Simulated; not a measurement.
# Sr2AgO3, a composed functional: a self-consistent calculation at fixed positions

Program: an electronic-structure code (development build), plane waves with its own PAW datasets. The cell is a known structure type with other elements put in, at an estimated volume. It was generated, and needn't be a real material.

## Input

Lengths are in Å, energies in eV and positions fractional. Keys for the starting density, mixing and convergence are left out.

```yaml
crystal:
  lattice:
    - [0.0, 0.0, 3.518774]
    - [0.0, -3.949912, 0.0]
    - [6.405482, 1.974956, -1.759387]
  atoms:
    - { symbol: Sr, position: [0.3524, 0.8524, 0.7048] }
    - { symbol: Sr, position: [0.6476, 0.1476, 0.2952] }
    - { symbol: Ag, position: [0.0, 0.5, 0.0] }
    - { symbol: O, position: [0.154, 0.654, 0.308] }
    - { symbol: O, position: [0.846, 0.346, 0.692] }
    - { symbol: O, position: [0.0, 0.0, 0.0] }
kpoints:
  mp_grid: { grid: [4, 3, 2], shift: [0, 0, 0] }
magnetization:
  spin_polarized: false
scf:
  occupations: { method: cold, width: 0.0449 }
hamiltonian:
  pseudopotentials: { kind: paw }
  xc: { preset: r2scan0, exx: 0.093 }
basis:
  ecutwfc: 500
```

## Result

The hybrid ran on the mesh above. Its free energy and density were then corrected to a 5×5×3 mesh, by adding the change that an r2SCAN run showed between the two meshes.

- Free energy: -16423.0441 eV per cell, -2737.1740 eV per atom (its zero depends on the PAW datasets)
- Valence electrons: 57
- k-points at the start of the run: 14
- Spin: not polarised

Electrons near each atom are the smooth valence density's integral over a sphere (radii in Å: Sr 1.40, Ag 1.40, O 0.95). The spheres may overlap, only waves up to 11 Å⁻¹ are summed, and the values aren't ionic charges.

| Atom | Electrons |
|---|---|
| Sr 1 | 8.10 |
| Sr 2 | 8.10 |
| Ag 3 | 18.85 |
| O 4 | 5.71 |
| O 5 | 5.71 |
| O 6 | 5.79 |

Long-wave Fourier components of the smooth valence density, as its integral over the cell times exp(-iG·r), in electrons:

| h k l | d, Å | Re | Im |
|---|---|---|---|
| 0 0 1 | 6.405 | 14.2 | 0.00 |
| 0 1 0 | 3.775 | -8.05 | 0.00 |
| 0 1 -1 | 3.775 | -8.04 | 0.00 |
| 1 0 0 | 3.393 | 17.7 | 0.00 |
| 1 0 -1 | 3.393 | 17.7 | 0.00 |
| 0 0 2 | 3.203 | 2.23 | 0.00 |
| 0 1 1 | 2.900 | -7.44 | 0.00 |
| 0 1 -2 | 2.900 | -7.44 | 0.00 |
| 1 0 1 | 2.716 | 15.2 | 0.00 |
| 1 0 -2 | 2.716 | 15.3 | 0.00 |
| 1 1 -1 | 2.627 | -23.3 | 0.00 |
| 1 -1 0 | 2.627 | -23.3 | 0.00 |
| 1 1 0 | 2.431 | -1.91 | 0.00 |
| 1 1 -2 | 2.431 | -1.91 | 0.00 |

This state isn't known to be the ground state.
